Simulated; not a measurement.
# Ge2Cd2Ba, a composed functional: a self-consistent calculation at fixed positions

Program: an electronic-structure code (development build), plane waves with its own PAW datasets. The cell is strained, with displaced atoms. It was generated, and needn't be a real material.

## Input

Lengths are in Å, energies in eV and positions fractional. Keys for the starting density, mixing and convergence are left out.

```yaml
crystal:
  lattice:
    - [0.065501, 4.837181, 0.014661]
    - [4.720688, 0.065501, -0.024492]
    - [2.423042, 2.433415, -5.870751]
  atoms:
    - { symbol: Ge, position: [0.395022, 0.368881, 0.228142] }
    - { symbol: Ge, position: [0.616745, 0.625246, 0.766742] }
    - { symbol: Cd, position: [0.743277, 0.260529, 0.495731] }
    - { symbol: Cd, position: [0.252654, 0.758993, 0.509913] }
    - { symbol: Ba, position: [0.995777, 0.979284, 0.992879] }
kpoints:
  mp_grid: { grid: [4, 4, 3], shift: [0.0, 0.5, 0.5] }
magnetization:
  spin_polarized: false
scf:
  occupations: { method: gaussian, width: 0.0309 }
  lower_state_search: "off"
hamiltonian:
  pseudopotentials: { kind: paw }
  xc:
    exchange: { pbe: { weight: 1.0, kappa: 0.917, mu: 0.2056 } }
    correlation: pbe
basis:
  ecutwfc: 420
```

## Result

- Free energy: -31008.8689 eV per cell, -6201.7738 eV per atom (its zero depends on the PAW datasets)
- Energy extrapolated to zero smearing: -31008.8687 eV per cell
- Valence electrons: 78
- k-points at the start of the run: 24
- Spin: not polarised

Electrons near each atom are the smooth valence density's integral over a sphere (radii in Å: Ge 1.40, Cd 1.40, Ba 1.40). The spheres may overlap, only waves up to 11 Å⁻¹ are summed, and the values aren't ionic charges.

| Atom | Electrons |
|---|---|
| Ge 1 | 12.80 |
| Ge 2 | 12.81 |
| Cd 3 | 18.70 |
| Cd 4 | 18.72 |
| Ba 5 | 7.37 |

Long-wave Fourier components of the smooth valence density, as its integral over the cell times exp(-iG·r), in electrons:

| h k l | d, Å | Re | Im |
|---|---|---|---|
| 0 0 1 | 5.865 | -25.3 | 0.99 |
| 1 0 0 | 4.481 | -13.0 | 0.80 |
| 1 0 1 | 4.461 | -8.76 | 0.77 |
| 0 1 1 | 4.394 | -14.1 | 0.47 |
| 0 1 0 | 4.362 | -10.5 | 0.46 |
| 1 1 1 | 3.425 | -4.26 | 2.72 |
| 1 -1 0 | 3.332 | -4.41 | -3.67 |
| 1 0 -1 | 3.050 | 13.7 | -0.64 |
| 1 0 2 | 3.031 | 11.8 | 0.42 |
| 0 1 2 | 3.026 | 15.4 | 1.02 |
| 0 1 -1 | 2.996 | 16.9 | 0.26 |
| 1 1 2 | 2.962 | 32.9 | -1.38 |
| 1 1 0 | 2.954 | 31.2 | -0.81 |
| 0 0 2 | 2.933 | 11.0 | -1.24 |

This state isn't known to be the ground state.
